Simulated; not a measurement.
# O2SeNd2, a composed functional: a self-consistent calculation at fixed positions

Program: an electronic-structure code (development build), plane waves with its own PAW datasets. The cell matches entry 2310833 of the Crystallography Open Database, at 1.044 times its volume per atom.

## Input

Lengths are in Å, energies in eV and positions fractional. Keys for the starting density, mixing and convergence are left out.

```yaml
crystal:
  lattice:
    - [2.015945, 3.491719, 0.0]
    - [-2.015945, 3.491719, 0.0]
    - [0.0, 0.0, 7.08497]
  atoms:
    - { symbol: O, position: [0.3333, 0.3334, 0.62] }
    - { symbol: O, position: [0.6667, 0.6666, 0.38] }
    - { symbol: Se, position: [0.0, 0.0, 0.0] }
    - { symbol: Nd, position: [0.3333, 0.3334, 0.29] }
    - { symbol: Nd, position: [0.6667, 0.6666, 0.71] }
kpoints:
  mp_grid: { grid: [5, 5, 3], shift: [0.0, 0.0, 0.0] }
magnetization:
  spin_polarized: false
scf:
  occupations: { method: gaussian, width: 0.1136 }
  lower_state_search: standard
hamiltonian:
  pseudopotentials: { kind: paw }
  xc: { exchange: r2scan, correlation: pbesol }
basis:
  ecutwfc: 500
```

## Result

- Free energy: -21340.8206 eV per cell, -4268.1641 eV per atom (its zero depends on the PAW datasets)
- Energy extrapolated to zero smearing: -21340.7184 eV per cell
- Valence electrons: 56
- k-points at the start of the run: 24
- Spin: not polarised

Electrons near each atom are the smooth valence density's integral over a sphere (radii in Å: O 0.95, Se 1.40, Nd 1.40). The spheres may overlap, only waves up to 11 Å⁻¹ are summed, and the values aren't ionic charges.

| Atom | Electrons |
|---|---|
| O 1 | 5.71 |
| O 2 | 5.71 |
| Se 3 | 15.19 |
| Nd 4 | 11.46 |
| Nd 5 | 11.46 |

Long-wave Fourier components of the smooth valence density, as its integral over the cell times exp(-iG·r), in electrons:

| h k l | d, Å | Re | Im |
|---|---|---|---|
| 0 0 1 | 7.085 | 0.59 | 0.00 |
| 0 0 2 | 3.542 | -0.97 | 0.00 |
| 0 1 0 | 3.492 | -0.77 | 0.00 |
| 1 0 0 | 3.492 | -0.75 | 0.00 |
| 1 1 0 | 3.492 | -0.75 | 0.00 |
| 0 1 1 | 3.132 | 10.5 | 0.00 |
| 0 1 -1 | 3.132 | 22.4 | 0.00 |
| 1 0 1 | 3.132 | 10.5 | 0.00 |
| 1 0 -1 | 3.132 | 22.4 | 0.00 |
| 1 1 1 | 3.132 | 22.4 | 0.00 |
| 1 1 -1 | 3.132 | 10.5 | 0.00 |
| 0 1 2 | 2.487 | 11.0 | 0.00 |
| 0 1 -2 | 2.487 | 16.2 | 0.00 |
| 1 0 2 | 2.487 | 11.0 | 0.00 |

This state isn't known to be the ground state.
